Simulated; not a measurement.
# Y4P4, r2SCAN: a self-consistent calculation at fixed positions

Program: an electronic-structure code (development build), plane waves with its own PAW datasets. The cell is strained, with displaced atoms. It was generated, and needn't be a real material.

## Input

Lengths are in Å, energies in eV and positions fractional. Keys for the starting density, mixing and convergence are left out.

```yaml
crystal:
  lattice:
    - [-5.681139, 0.007814, 0.016059]
    - [-0.016059, 0.089601, 5.65012]
    - [2.824726, 5.488198, 2.906631]
  atoms:
    - { symbol: "Y", position: [0.745563, 0.260857, 0.480773] }
    - { symbol: "Y", position: [0.247262, 0.746616, 0.462143] }
    - { symbol: "Y", position: [0.963948, 0.50152, 0.977809] }
    - { symbol: "Y", position: [0.495084, 0.999907, 0.993638] }
    - { symbol: P, position: [0.022607, 0.017568, 0.985404] }
    - { symbol: P, position: [0.488505, 0.482946, 0.989247] }
    - { symbol: P, position: [0.742899, 0.740296, 0.500025] }
    - { symbol: P, position: [0.255922, 0.279403, 0.488672] }
kpoints:
  mp_grid: { grid: [4, 4, 4], shift: [0.0, 0.0, 0.5] }
magnetization:
  spin_polarized: false
scf:
  occupations: { method: fermi_dirac, width: 0.0375 }
  lower_state_search: "off"
hamiltonian:
  pseudopotentials: { kind: paw }
  xc: r2scan
basis:
  ecutwfc: 500
```

## Result

- Free energy: -18489.6239 eV per cell, -2311.2030 eV per atom (its zero depends on the PAW datasets)
- Energy extrapolated to zero smearing: -18489.6211 eV per cell
- Valence electrons: 64
- k-points at the start of the run: 32
- Spin: not polarised

Electrons near each atom are the smooth valence density's integral over a sphere (radii in Å: Y 1.40, P 1.39). The spheres may overlap, only waves up to 11 Å⁻¹ are summed, and the values aren't ionic charges.

| Atom | Electrons |
|---|---|
| Y 1 | 8.91 |
| Y 2 | 8.97 |
| Y 3 | 8.94 |
| Y 4 | 8.92 |
| P 5 | 4.79 |
| P 6 | 4.72 |
| P 7 | 4.77 |
| P 8 | 4.74 |

Long-wave Fourier components of the smooth valence density, as its integral over the cell times exp(-iG·r), in electrons:

| h k l | d, Å | Re | Im |
|---|---|---|---|
| 0 0 1 | 5.445 | 0.19 | -1.16 |
| 0 1 1 | 5.081 | 2.43 | -1.22 |
| 1 0 0 | 5.042 | -0.63 | 0.75 |
| 1 0 -1 | 5.031 | 1.47 | -0.27 |
| 0 1 0 | 4.949 | -1.65 | -0.65 |
| 1 1 0 | 4.017 | 0.11 | -1.62 |
| 1 -1 -1 | 3.994 | -0.20 | -3.35 |
| 1 1 1 | 3.271 | -13.5 | -4.42 |
| 1 -1 -2 | 3.253 | -13.4 | 3.16 |
| 1 1 -1 | 3.195 | -13.9 | 0.74 |
| 1 -1 0 | 3.189 | -13.7 | -1.89 |
| 0 1 2 | 3.100 | -1.65 | -1.92 |
| 1 0 1 | 3.063 | -0.86 | 1.09 |
| 1 0 -2 | 3.055 | -1.78 | -0.06 |

This state isn't known to be the ground state.
